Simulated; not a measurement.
# Ga16P15, r2SCAN: a self-consistent calculation at fixed positions

Program: an electronic-structure code (development build), plane waves with its own PAW datasets. The cell is a crystal's, with a point defect. It was generated, and needn't be a real material.

## Input

Lengths are in Å, energies in eV and positions fractional. Keys for the starting density, mixing and convergence are left out.

```yaml
crystal:
  lattice:
    - [-8.230198, 5.455862, -2.789725]
    - [-2.705143, -0.000875, 8.252655]
    - [5.442214, 5.394016, 0.01006]
  atoms:
    - { symbol: Ga, position: [0.000253, 0.999776, 0.998071] }
    - { symbol: Ga, position: [0.00858, 0.998869, 0.503934] }
    - { symbol: Ga, position: [0.744006, 0.248797, 0.250249] }
    - { symbol: Ga, position: [0.75103, 0.244251, 0.748274] }
    - { symbol: Ga, position: [0.503665, 0.49748, 0.499547] }
    - { symbol: Ga, position: [0.499933, 0.498167, 0.995889] }
    - { symbol: Ga, position: [0.2518, 0.748774, 0.750885] }
    - { symbol: Ga, position: [0.249927, 0.753425, 0.248397] }
    - { symbol: Ga, position: [0.868761, 0.62594, 0.626233] }
    - { symbol: Ga, position: [0.876726, 0.62946, 0.127121] }
    - { symbol: Ga, position: [0.622002, 0.871113, 0.871029] }
    - { symbol: Ga, position: [0.628485, 0.873339, 0.37726] }
    - { symbol: Ga, position: [0.374585, 0.126317, 0.126253] }
    - { symbol: Ga, position: [0.374783, 0.118504, 0.625151] }
    - { symbol: Ga, position: [0.123596, 0.374691, 0.370202] }
    - { symbol: Ga, position: [0.125497, 0.372697, 0.873779] }
    - { symbol: P, position: [0.974886, 0.155499, 0.291534] }
    - { symbol: P, position: [0.970221, 0.153332, 0.778419] }
    - { symbol: P, position: [0.716196, 0.412283, 0.529982] }
    - { symbol: P, position: [0.721378, 0.409715, 0.028391] }
    - { symbol: P, position: [0.469267, 0.655308, 0.783046] }
    - { symbol: P, position: [0.469473, 0.658227, 0.281061] }
    - { symbol: P, position: [0.219618, 0.905624, 0.032265] }
    - { symbol: P, position: [0.220712, 0.905829, 0.532739] }
    - { symbol: P, position: [0.840804, 0.782575, 0.906921] }
    - { symbol: P, position: [0.842194, 0.780913, 0.40934] }
    - { symbol: P, position: [0.594273, 0.036555, 0.160864] }
    - { symbol: P, position: [0.596817, 0.031627, 0.658329] }
    - { symbol: P, position: [0.342393, 0.28167, 0.401789] }
    - { symbol: P, position: [0.094306, 0.529784, 0.661438] }
    - { symbol: P, position: [0.091302, 0.530651, 0.154069] }
kpoints:
  mp_grid: { grid: [2, 2, 3], shift: [0.5, 0.0, 0.5] }
magnetization:
  spin_polarized: false
scf:
  occupations: { method: fermi_dirac }
  lower_state_search: "off"
hamiltonian:
  pseudopotentials: { kind: paw }
  xc: r2scan
total_charge: -1
basis:
  ecutwfc: 500
```

## Result

- Free energy: -72036.3412 eV per cell, -2323.7529 eV per atom (its zero depends on the PAW datasets)
- Energy extrapolated to zero smearing: -72036.2324 eV per cell
- Valence electrons: 284
- k-points at the start of the run: 6
- Spin: not polarised

Electrons near each atom are the smooth valence density's integral over a sphere (radii in Å: Ga 1.40, P 1.39). The spheres may overlap, only waves up to 11 Å⁻¹ are summed, and the values aren't ionic charges.

| Atom | Electrons |
|---|---|
| Ga 1 | 12.27 |
| Ga 2 | 12.36 |
| Ga 3 | 12.27 |
| Ga 4 | 12.29 |
| Ga 5 | 12.33 |
| Ga 6 | 12.11 |
| Ga 7 | 12.31 |
| Ga 8 | 12.31 |
| Ga 9 | 12.33 |
| Ga 10 | 12.33 |
| Ga 11 | 12.32 |
| Ga 12 | 12.34 |
| Ga 13 | 12.15 |
| Ga 14 | 12.12 |
| Ga 15 | 12.32 |
| Ga 16 | 12.15 |
| P 17 | 4.67 |
| P 18 | 4.70 |
| P 19 | 4.73 |
| P 20 | 4.65 |
| P 21 | 4.71 |
| P 22 | 4.65 |
| P 23 | 4.70 |
| P 24 | 4.73 |
| P 25 | 4.70 |
| P 26 | 4.70 |
| P 27 | 4.68 |
| P 28 | 4.71 |
| P 29 | 4.64 |
| P 30 | 4.65 |
| P 31 | 4.68 |

Long-wave Fourier components of the smooth valence density, as its integral over the cell times exp(-iG·r), in electrons:

| h k l | d, Å | Re | Im |
|---|---|---|---|
| 1 0 0 | 10.048 | 1.77 | 3.56 |
| 0 1 0 | 8.460 | 1.85 | 4.83 |
| 0 0 1 | 7.320 | -3.78 | -1.43 |
| 1 -1 0 | 6.651 | -2.26 | 0.27 |
| 1 0 -1 | 6.585 | 4.46 | 0.64 |
| 1 1 0 | 6.306 | 2.36 | -3.88 |
| 0 1 -1 | 6.283 | 2.47 | 2.07 |
| 1 1 -1 | 5.679 | -0.49 | -2.97 |
| 1 0 1 | 5.417 | -0.27 | 2.24 |
| 1 -1 1 | 5.033 | -5.27 | 0.51 |
| 2 0 0 | 5.024 | 0.41 | -5.68 |
| 0 1 1 | 5.004 | -2.81 | 3.57 |
| 1 -1 -1 | 4.819 | -0.31 | 2.87 |
| 2 0 -1 | 4.600 | 1.35 | -1.45 |

This state isn't known to be the ground state.
